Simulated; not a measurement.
# RhTaSr2O6, PBE +U with spin-orbit coupling: a self-consistent calculation at fixed positions

Program: an electronic-structure code (development build), plane waves with its own PAW datasets. The cell is a known structure type with other elements put in, at an estimated volume. It was generated, and needn't be a real material.

## Input

Lengths are in Å, energies in eV and positions fractional. Keys for the starting density, mixing and convergence are left out.

```yaml
crystal:
  lattice:
    - [0.0, 4.0809189, 4.0809189]
    - [4.0809189, 0.0, 4.0809189]
    - [4.0809189, 4.0809189, 0.0]
  atoms:
    - { symbol: Rh, position: [0.0, 0.0, 0.0] }
    - { symbol: Ta, position: [0.5, 0.5, 0.5] }
    - { symbol: Sr, position: [0.25, 0.25, 0.25] }
    - { symbol: Sr, position: [0.75, 0.75, 0.75] }
    - { symbol: O, position: [0.743817636, 0.256182364, 0.256182364] }
    - { symbol: O, position: [0.256182364, 0.743817636, 0.743817636] }
    - { symbol: O, position: [0.256182364, 0.743817636, 0.256182364] }
    - { symbol: O, position: [0.743817636, 0.256182364, 0.743817636] }
    - { symbol: O, position: [0.256182364, 0.256182364, 0.743817636] }
    - { symbol: O, position: [0.743817636, 0.743817636, 0.256182364] }
kpoints:
  mp_grid: { grid: [4, 4, 4], shift: [0.0, 0.0, 0.0] }
magnetization:
  noncollinear: true
  spin_orbit: true
scf:
  occupations: { method: fermi_dirac, width: 0.0857 }
hamiltonian:
  pseudopotentials: { kind: paw_fr }
  xc: pbe
  hubbard:
    projectors: all-electron-ortho-atomic
    sites: [{ species: Rh, l: d, u_eff: 3.15 }]
basis:
  ecutwfc: 420
```

## Result

- Free energy: -26861.6124 eV per cell, -2686.1612 eV per atom (its zero depends on the PAW datasets)
- Energy extrapolated to zero smearing: -26861.6124 eV per cell
- Valence electrons: 86
- k-points at the start of the run: 8
- Spin: spinor wavefunctions, with every site's spin moment under 0.01 μB

Electrons near each atom are the smooth valence density's integral over a sphere (radii in Å: Rh 1.40, Ta 1.40, Sr 1.40, O 0.95). The spheres may overlap, only waves up to 11 Å⁻¹ are summed, and the values aren't ionic charges.

| Atom | Electrons |
|---|---|
| Rh 1 | 16.33 |
| Ta 2 | 11.91 |
| Sr 3 | 7.97 |
| Sr 4 | 7.97 |
| O 5 | 5.70 |
| O 6 | 5.70 |
| O 7 | 5.70 |
| O 8 | 5.70 |
| O 9 | 5.70 |
| O 10 | 5.70 |

Eigenvalues of the Hubbard occupation matrices (spin and orbital together):

- Rh 1 4d: 0.39 0.39 0.39 0.39 0.99 0.99 0.99 0.99 0.99 0.99

Long-wave Fourier components of the smooth valence density, as its integral over the cell times exp(-iG·r), in electrons:

| h k l | d, Å | Re | Im |
|---|---|---|---|
| 0 0 1 | 4.712 | 3.09 | 0.00 |
| 0 1 0 | 4.712 | 3.09 | 0.00 |
| 1 0 0 | 4.712 | 3.09 | 0.00 |
| 1 1 1 | 4.712 | 3.09 | 0.00 |
| 0 1 1 | 4.081 | 19.4 | 0.00 |
| 1 0 1 | 4.081 | 19.4 | 0.00 |
| 1 1 0 | 4.081 | 19.4 | 0.00 |
| 0 1 -1 | 2.886 | 16.4 | 0.00 |
| 1 0 -1 | 2.886 | 16.4 | 0.00 |
| 1 1 2 | 2.886 | 16.4 | 0.00 |
| 1 2 1 | 2.886 | 16.4 | 0.00 |
| 1 -1 0 | 2.886 | 16.4 | 0.00 |
| 2 1 1 | 2.886 | 16.4 | 0.00 |
| 0 1 2 | 2.461 | 4.12 | 0.00 |

This state isn't known to be the ground state.
